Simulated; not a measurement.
# K2Zn2As2, PBE: a self-consistent calculation at fixed positions

Program: an electronic-structure code (development build), plane waves with its own PAW datasets. The cell is strained, with displaced atoms. It was generated, and needn't be a real material.

## Input

Lengths are in Å, energies in eV and positions fractional. Keys for the starting density, mixing and convergence are left out.

```yaml
crystal:
  lattice:
    - [4.382057, 0.007405, -0.062777]
    - [-2.184616, 3.70903, 0.020531]
    - [-0.151881, -0.030332, 10.343914]
  atoms:
    - { symbol: K, position: [0.946323, 0.964743, 0.005671] }
    - { symbol: K, position: [0.920333, 0.991639, 0.494606] }
    - { symbol: Zn, position: [0.394356, 0.671049, 0.772033] }
    - { symbol: Zn, position: [0.649485, 0.329232, 0.268656] }
    - { symbol: As, position: [0.385255, 0.65684, 0.262346] }
    - { symbol: As, position: [0.713471, 0.405108, 0.740601] }
kpoints:
  mp_grid: { grid: [5, 5, 2], shift: [0.0, 0.0, 0.5] }
magnetization:
  spin_polarized: false
scf:
  occupations: { method: fermi_dirac }
  lower_state_search: "off"
hamiltonian:
  pseudopotentials: { kind: paw }
  xc: pbe
basis:
  ecutwfc: 420
```

## Result

- Free energy: -19427.7996 eV per cell, -3237.9666 eV per atom (its zero depends on the PAW datasets)
- Energy extrapolated to zero smearing: -19427.7920 eV per cell
- Valence electrons: 72
- k-points at the start of the run: 25
- Spin: not polarised

Electrons near each atom are the smooth valence density's integral over a sphere (radii in Å: K 1.40, Zn 1.40, As 1.40). The spheres may overlap, only waves up to 11 Å⁻¹ are summed, and the values aren't ionic charges.

| Atom | Electrons |
|---|---|
| K 1 | 7.85 |
| K 2 | 7.86 |
| Zn 3 | 11.29 |
| Zn 4 | 11.34 |
| As 5 | 14.15 |
| As 6 | 14.10 |

Long-wave Fourier components of the smooth valence density, as the integral over the cell of the density times exp(-iG·r), in electrons:

| h k l | d, Å | Re | Im |
|---|---|---|---|
| 0 0 1 | 10.341 | -1.75 | -0.59 |
| 0 0 2 | 5.170 | -31.9 | 5.74 |
| 1 0 0 | 3.778 | -13.3 | 10.3 |
| 1 -1 0 | 3.768 | 0.15 | 4.75 |
| 0 1 0 | 3.713 | -13.0 | 4.77 |
| 1 0 -1 | 3.581 | 6.08 | -6.31 |
| 1 -1 -1 | 3.565 | -3.46 | 0.64 |
| 1 0 1 | 3.517 | -4.34 | 1.12 |
| 1 -1 1 | 3.515 | 5.63 | -0.37 |
| 0 1 -1 | 3.501 | 1.09 | 6.03 |
| 0 1 1 | 3.488 | 0.49 | -0.74 |
| 0 0 3 | 3.447 | 3.86 | -1.08 |
| 1 0 -2 | 3.092 | 28.8 | 3.27 |
| 1 -1 -2 | 3.077 | 23.0 | 2.77 |

This state isn't known to be the ground state.
